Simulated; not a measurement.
# Li2Nb2Se6, PBE +U: a self-consistent calculation at fixed positions

Program: an electronic-structure code (development build), plane waves with its own PAW datasets. The cell is a known structure type with other elements put in, at an estimated volume. It was generated, and needn't be a real material.

## Input

Lengths are in Å, energies in eV and positions fractional. Keys for the starting density, mixing and convergence are left out.

```yaml
crystal:
  lattice:
    - [6.74462222, 0.0, 0.0]
    - [-3.37231111, 5.84102117, 0.0]
    - [-3.37231111, 1.94700739, 5.89120044]
  atoms:
    - { symbol: Li, position: [0.25, 0.75, 0.75] }
    - { symbol: Li, position: [0.75, 0.25, 0.25] }
    - { symbol: Nb, position: [0.0, 0.0, 0.0], spin: 1.0 }
    - { symbol: Nb, position: [0.5, 0.5, 0.5], spin: 1.0 }
    - { symbol: Se, position: [0.1424, 0.25, 0.2499] }
    - { symbol: Se, position: [0.75, 0.6425, 0.2499] }
    - { symbol: Se, position: [0.3575, 0.8576, 0.2499] }
    - { symbol: Se, position: [0.8576, 0.75, 0.7501] }
    - { symbol: Se, position: [0.25, 0.3575, 0.7501] }
    - { symbol: Se, position: [0.6425, 0.1424, 0.7501] }
kpoints:
  mp_grid: { grid: [3, 3, 3], shift: [0.0, 0.0, 0.5] }
magnetization:
  spin_polarized: true
  magnetic_field: -29.55
scf:
  occupations: { method: fermi_dirac }
  lower_state_search: "off"
hamiltonian:
  pseudopotentials: { kind: paw }
  xc: pbe
  hubbard:
    projectors: all-electron-ortho-atomic
    sites: [{ l: d, u_eff: 3.04, site: 2 }, { l: d, u_eff: 3.04, site: 3 }]
basis:
  ecutwfc: 420
```

## Result

- Free energy: -42328.2021 eV per cell, -4232.8202 eV per atom (its zero depends on the PAW datasets)
- Energy extrapolated to zero smearing: -42328.1811 eV per cell
- Valence electrons: 128
- k-points at the start of the run: 14 (the crystal's symmetry wasn't imposed)
- Spin: collinear, with every site's spin moment under 0.01 μB

Electrons near each atom are the smooth valence density's integral over a sphere (radii in Å: Li 1.40, Nb 1.40, Se 1.40). The spheres may overlap, only waves up to 11 Å⁻¹ are summed, and the values aren't ionic charges.

| Atom | Electrons |
|---|---|
| Li 1 | 2.49 |
| Li 2 | 2.49 |
| Nb 3 | 11.32 |
| Nb 4 | 11.31 |
| Se 5 | 15.11 |
| Se 6 | 15.11 |
| Se 7 | 15.11 |
| Se 8 | 15.11 |
| Se 9 | 15.11 |
| Se 10 | 15.11 |

Long-wave Fourier components of the smooth valence density, as its integral over the cell times exp(-iG·r), in electrons:

| h k l | d, Å | Re | Im |
|---|---|---|---|
| 0 0 1 | 5.891 | 0.05 | 0.00 |
| 0 1 1 | 4.873 | 30.1 | 0.00 |
| 1 0 -1 | 4.873 | 30.1 | 0.00 |
| 1 -1 0 | 4.873 | 30.1 | 0.00 |
| 0 1 -1 | 3.524 | 6.01 | 0.00 |
| 1 0 1 | 3.524 | 6.01 | 0.00 |
| 1 -1 -2 | 3.524 | 6.01 | 0.00 |
| 1 1 0 | 3.372 | -12.7 | 0.00 |
| 1 -2 -1 | 3.372 | -12.7 | 0.00 |
| 2 -1 -1 | 3.372 | -12.7 | 0.00 |
| 0 0 2 | 2.946 | -55.2 | 0.00 |
| 1 -2 -2 | 2.927 | 47.7 | 0.00 |
| 1 1 1 | 2.927 | -47.7 | 0.00 |
| 1 1 -1 | 2.927 | 47.7 | 0.00 |

This state isn't known to be the ground state.
